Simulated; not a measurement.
# Pb2I4, r2SCAN: a self-consistent calculation at fixed positions

Program: an electronic-structure code (development build), plane waves with its own PAW datasets. The cell is strained, with displaced atoms. It was generated, and needn't be a real material.

## Input

Lengths are in Å, energies in eV and positions fractional. Keys for the starting density, mixing and convergence are left out.

```yaml
crystal:
  lattice:
    - [6.794245, 3.96186, 0.123135]
    - [-2.287048, 4.000485, -0.028335]
    - [0.116004, 0.01686, 7.062495]
  atoms:
    - { symbol: Pb, position: [0.975983, 0.04459, 0.017459] }
    - { symbol: Pb, position: [0.486151, 0.530744, 0.030066] }
    - { symbol: I, position: [0.109554, 0.507588, 0.265298] }
    - { symbol: I, position: [0.685714, 0.026573, 0.303182] }
    - { symbol: I, position: [0.321013, 0.979597, 0.760345] }
    - { symbol: I, position: [0.847213, 0.484044, 0.745579] }
kpoints:
  mp_grid: { grid: [3, 4, 3], shift: [0.0, 0.5, 0.0] }
magnetization:
  spin_polarized: false
scf:
  occupations: { method: fermi_dirac }
  lower_state_search: "off"
hamiltonian:
  pseudopotentials: { kind: paw }
  xc: r2scan
basis:
  ecutwfc: 500
```

## Result

- Free energy: -53957.8947 eV per cell, -8992.9825 eV per atom (its zero depends on the PAW datasets)
- Energy extrapolated to zero smearing: -53957.8947 eV per cell
- Valence electrons: 96
- k-points at the start of the run: 18
- Spin: not polarised

Electrons near each atom are the smooth valence density's integral over a sphere (radii in Å: Pb 1.40, I 1.40). The spheres may overlap, only waves up to 11 Å⁻¹ are summed, and the values aren't ionic charges.

| Atom | Electrons |
|---|---|
| Pb 1 | 11.92 |
| Pb 2 | 11.76 |
| I 3 | 15.12 |
| I 4 | 15.09 |
| I 5 | 15.08 |
| I 6 | 15.10 |

Long-wave Fourier components of the smooth valence density, as the integral over the cell of the density times exp(-iG·r), in electrons:

| h k l | d, Å | Re | Im |
|---|---|---|---|
| 1 0 0 | 7.862 | 8.09 | 3.95 |
| 0 0 1 | 7.059 | 17.9 | -2.68 |
| 1 0 1 | 5.336 | 4.79 | -6.59 |
| 1 0 -1 | 5.173 | -4.15 | -1.10 |
| 0 1 0 | 4.608 | -0.38 | -2.09 |
| 1 1 0 | 3.991 | -3.40 | -4.39 |
| 1 -1 0 | 3.960 | -13.9 | 4.50 |
| 2 0 0 | 3.931 | -0.03 | 4.51 |
| 0 1 -1 | 3.881 | -0.05 | -1.46 |
| 0 1 1 | 3.837 | -3.30 | 1.38 |
| 0 0 2 | 3.530 | -26.7 | 5.12 |
| 1 -1 1 | 3.493 | 53.3 | 0.51 |
| 1 1 1 | 3.482 | 56.7 | -7.41 |
| 2 0 1 | 3.481 | -19.6 | -0.20 |

This state isn't known to be the ground state.
